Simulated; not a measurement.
# BrI2NLi6, PBE: a self-consistent calculation at fixed positions

Program: an electronic-structure code (development build), plane waves with its own PAW datasets. The cell matches entry 4004106 of the Crystallography Open Database, at 0.996 times its volume per atom.

## Input

Lengths are in Å, energies in eV and positions fractional. Keys for the starting density, mixing and convergence are left out.

```yaml
crystal:
  lattice:
    - [0.0, 4.624024, 4.624024]
    - [4.624024, 0.0, 4.624024]
    - [4.624024, 4.624024, 0.0]
  atoms:
    - { symbol: Br, position: [0.0, 0.0, 0.0] }
    - { symbol: I, position: [0.75, 0.75, 0.75] }
    - { symbol: I, position: [0.25, 0.25, 0.25] }
    - { symbol: "N", position: [0.5, 0.5, 0.5] }
    - { symbol: Li, position: [0.6834, 0.3166, 0.6834] }
    - { symbol: Li, position: [0.6834, 0.3166, 0.3166] }
    - { symbol: Li, position: [0.3166, 0.6834, 0.3166] }
    - { symbol: Li, position: [0.3166, 0.6834, 0.6834] }
    - { symbol: Li, position: [0.6834, 0.6834, 0.3166] }
    - { symbol: Li, position: [0.3166, 0.3166, 0.6834] }
kpoints:
  mp_grid: { grid: [4, 4, 4], shift: [0.0, 0.0, 0.0] }
magnetization:
  spin_polarized: false
scf:
  occupations: { method: gaussian, width: 0.0123 }
  lower_state_search: "off"
hamiltonian:
  pseudopotentials: { kind: paw }
  xc: pbe
basis:
  ecutwfc: 420
```

## Result

- Free energy: -19429.1117 eV per cell, -1942.9112 eV per atom (its zero depends on the PAW datasets)
- Energy extrapolated to zero smearing: -19429.1117 eV per cell
- Valence electrons: 64
- k-points at the start of the run: 8
- Spin: not polarised

Electrons near each atom are the smooth valence density's integral over a sphere (radii in Å: Br 1.40, I 1.40, N 1.02, Li 1.40). The spheres may overlap, only waves up to 11 Å⁻¹ are summed, and the values aren't ionic charges.

| Atom | Electrons |
|---|---|
| Br 1 | 6.12 |
| I 2 | 15.12 |
| I 3 | 15.12 |
| N 4 | 5.16 |
| Li 5 | 3.49 |
| Li 6 | 3.49 |
| Li 7 | 3.49 |
| Li 8 | 3.49 |
| Li 9 | 3.49 |
| Li 10 | 3.49 |

Long-wave Fourier components of the smooth valence density, as its integral over the cell times exp(-iG·r), in electrons:

| h k l | d, Å | Re | Im |
|---|---|---|---|
| 0 0 1 | 5.339 | -5.33 | 0.00 |
| 0 1 0 | 5.339 | -5.33 | 0.00 |
| 1 0 0 | 5.339 | -5.33 | 0.00 |
| 1 1 1 | 5.339 | -5.33 | 0.00 |
| 0 1 1 | 4.624 | -11.1 | 0.00 |
| 1 0 1 | 4.624 | -11.1 | 0.00 |
| 1 1 0 | 4.624 | -11.1 | 0.00 |
| 1 2 1 | 3.270 | 28.0 | 0.00 |
| 2 1 1 | 3.270 | 28.0 | 0.00 |
| 0 1 -1 | 3.270 | 28.0 | 0.00 |
| 1 0 -1 | 3.270 | 28.0 | 0.00 |
| 1 1 2 | 3.270 | 28.0 | 0.00 |
| 1 -1 0 | 3.270 | 28.0 | 0.00 |
| 1 1 -1 | 2.788 | -0.56 | 0.00 |

This state isn't known to be the ground state.
